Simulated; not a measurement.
# K4F9Bi2, r2SCAN: a self-consistent calculation at fixed positions

Program: an electronic-structure code (development build), plane waves with its own PAW datasets. The cell is a crystal's, with a point defect. It was generated, and needn't be a real material.

## Input

Lengths are in Å, energies in eV and positions fractional. Keys for the starting density, mixing and convergence are left out.

```yaml
crystal:
  lattice:
    - [6.171158, 0.047846, 0.008392]
    - [3.033268, -6.844819, 0.047158]
    - [-0.008722, 0.040839, -6.499545]
  atoms:
    - { symbol: K, position: [0.751207, 0.49857, 0.743239] }
    - { symbol: K, position: [0.245187, 0.507187, 0.25825] }
    - { symbol: F, position: [0.647, 0.245025, 0.472967] }
    - { symbol: F, position: [0.111479, 0.244135, 0.030052] }
    - { symbol: F, position: [0.890824, 0.761581, 0.543549] }
    - { symbol: F, position: [0.645886, 0.23224, 0.028234] }
    - { symbol: F, position: [0.347443, 0.774724, 0.536107] }
    - { symbol: F, position: [0.889526, 0.770576, 0.970275] }
    - { symbol: F, position: [0.102809, 0.237356, 0.466795] }
    - { symbol: F, position: [0.234787, 0.542907, 0.74959] }
    - { symbol: F, position: [0.767559, 0.455285, 0.248845] }
    - { symbol: K, position: [0.572899, 0.851133, 0.245525] }
    - { symbol: K, position: [0.425136, 0.149598, 0.75634] }
    - { symbol: Bi, position: [0.083062, 0.82477, 0.747561] }
    - { symbol: Bi, position: [0.905857, 0.17984, 0.240678] }
kpoints:
  mp_grid: { grid: [3, 3, 3], shift: [0.5, 0.0, 0.5] }
magnetization:
  spin_polarized: false
scf:
  occupations: { method: methfessel_paxton, width: 0.0522 }
  lower_state_search: "off"
hamiltonian:
  pseudopotentials: { kind: paw }
  xc: r2scan
basis:
  ecutwfc: 500
```

## Result

- Free energy: -38290.6029 eV per cell, -2552.7069 eV per atom (its zero depends on the PAW datasets)
- Energy extrapolated to zero smearing: -38290.6024 eV per cell
- Valence electrons: 129
- k-points at the start of the run: 14
- Spin: not polarised

Electrons near each atom are the smooth valence density's integral over a sphere (radii in Å: K 1.40, F 0.96, Bi 1.40). The spheres may overlap, only waves up to 11 Å⁻¹ are summed, and the values aren't ionic charges.

| Atom | Electrons |
|---|---|
| K 1 | 7.81 |
| K 2 | 7.80 |
| F 3 | 6.76 |
| F 4 | 6.78 |
| F 5 | 6.81 |
| F 6 | 6.79 |
| F 7 | 6.78 |
| F 8 | 6.79 |
| F 9 | 6.78 |
| F 10 | 6.81 |
| F 11 | 6.83 |
| K 12 | 7.84 |
| K 13 | 7.88 |
| Bi 14 | 13.32 |
| Bi 15 | 13.32 |

Long-wave Fourier components of the smooth valence density, as its integral over the cell times exp(-iG·r), in electrons:

| h k l | d, Å | Re | Im |
|---|---|---|---|
| 0 1 0 | 6.868 | -3.83 | -6.85 |
| 0 0 1 | 6.499 | -6.01 | -0.27 |
| 1 0 0 | 5.661 | 17.7 | 5.80 |
| 1 1 0 | 5.597 | 9.50 | 4.69 |
| 0 1 -1 | 4.750 | 21.8 | -7.29 |
| 0 1 1 | 4.691 | -20.2 | -6.33 |
| 1 0 1 | 4.274 | 19.3 | 6.16 |
| 1 0 -1 | 4.263 | -12.5 | 4.31 |
| 1 1 -1 | 4.257 | 13.2 | 5.81 |
| 1 1 1 | 4.225 | -23.3 | 3.74 |
| 1 -1 0 | 3.704 | -7.52 | -3.53 |
| 1 2 0 | 3.650 | -16.3 | -3.99 |
| 0 2 0 | 3.434 | -33.1 | 1.21 |
| 0 0 2 | 3.250 | -12.9 | -4.34 |

This state isn't known to be the ground state.
